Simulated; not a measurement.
# Ho4F12, PBE: a self-consistent calculation at fixed positions

Program: an electronic-structure code (development build), plane waves with its own PAW datasets. The cell matches entry 1530593 of the Crystallography Open Database, at 0.980 times its volume per atom.

## Input

Lengths are in Å, energies in eV and positions fractional. Keys for the starting density, mixing and convergence are left out.

```yaml
crystal:
  lattice:
    - [6.360356, 0.0, 0.0]
    - [0.0, 6.828146, 0.0]
    - [0.0, 0.0, 4.349157]
  atoms:
    - { symbol: Ho, position: [0.367, 0.25, 0.059] }
    - { symbol: Ho, position: [0.133, 0.75, 0.559] }
    - { symbol: Ho, position: [0.867, 0.25, 0.441] }
    - { symbol: Ho, position: [0.633, 0.75, 0.941] }
    - { symbol: F, position: [0.525, 0.25, 0.584] }
    - { symbol: F, position: [0.975, 0.75, 0.084] }
    - { symbol: F, position: [0.025, 0.25, 0.916] }
    - { symbol: F, position: [0.475, 0.75, 0.416] }
    - { symbol: F, position: [0.166, 0.066, 0.377] }
    - { symbol: F, position: [0.334, 0.934, 0.877] }
    - { symbol: F, position: [0.666, 0.434, 0.123] }
    - { symbol: F, position: [0.834, 0.566, 0.623] }
    - { symbol: F, position: [0.834, 0.934, 0.623] }
    - { symbol: F, position: [0.666, 0.066, 0.123] }
    - { symbol: F, position: [0.334, 0.566, 0.877] }
    - { symbol: F, position: [0.166, 0.434, 0.377] }
kpoints:
  mp_grid: { grid: [3, 3, 4], shift: [0.0, 0.5, 0.5] }
magnetization:
  spin_polarized: false
scf:
  occupations: { method: fermi_dirac }
  lower_state_search: "off"
hamiltonian:
  pseudopotentials: { kind: paw }
  xc: pbe
basis:
  ecutwfc: 420
```

## Result

- Free energy: -54993.4403 eV per cell, -3437.0900 eV per atom (its zero depends on the PAW datasets)
- Energy extrapolated to zero smearing: -54991.9345 eV per cell
- Valence electrons: 168
- k-points at the start of the run: 8
- Spin: not polarised

Electrons near each atom are the smooth valence density's integral over a sphere (radii in Å: Ho 1.40, F 0.96). The spheres may overlap, only waves up to 11 Å⁻¹ are summed, and the values aren't ionic charges.

| Atom | Electrons |
|---|---|
| Ho 1 | 18.87 |
| Ho 2 | 18.87 |
| Ho 3 | 18.87 |
| Ho 4 | 18.87 |
| F 5 | 6.73 |
| F 6 | 6.73 |
| F 7 | 6.73 |
| F 8 | 6.73 |
| F 9 | 6.75 |
| F 10 | 6.75 |
| F 11 | 6.75 |
| F 12 | 6.75 |
| F 13 | 6.75 |
| F 14 | 6.75 |
| F 15 | 6.75 |
| F 16 | 6.75 |

Long-wave Fourier components of the smooth valence density, as its integral over the cell times exp(-iG·r), in electrons:

| h k l | d, Å | Re | Im |
|---|---|---|---|
| 0 1 1 | 3.668 | -23.3 | 0.00 |
| 0 1 -1 | 3.668 | 23.3 | 0.00 |
| 1 0 1 | 3.590 | -34.2 | 0.00 |
| 1 0 -1 | 3.590 | -34.2 | 0.00 |
| 0 2 0 | 3.414 | -49.9 | 0.00 |
| 2 0 0 | 3.180 | -6.28 | 0.00 |
| 1 1 1 | 3.178 | -30.4 | 0.00 |
| 1 1 -1 | 3.178 | -30.4 | 0.00 |
| 1 -1 1 | 3.178 | 30.4 | 0.00 |
| 1 -1 -1 | 3.178 | 30.4 | 0.00 |
| 2 1 0 | 2.883 | 30.3 | 0.00 |
| 2 -1 0 | 2.883 | -30.3 | 0.00 |
| 2 0 1 | 2.567 | -3.99 | 0.00 |
| 2 0 -1 | 2.567 | 3.99 | 0.00 |

This state isn't known to be the ground state.
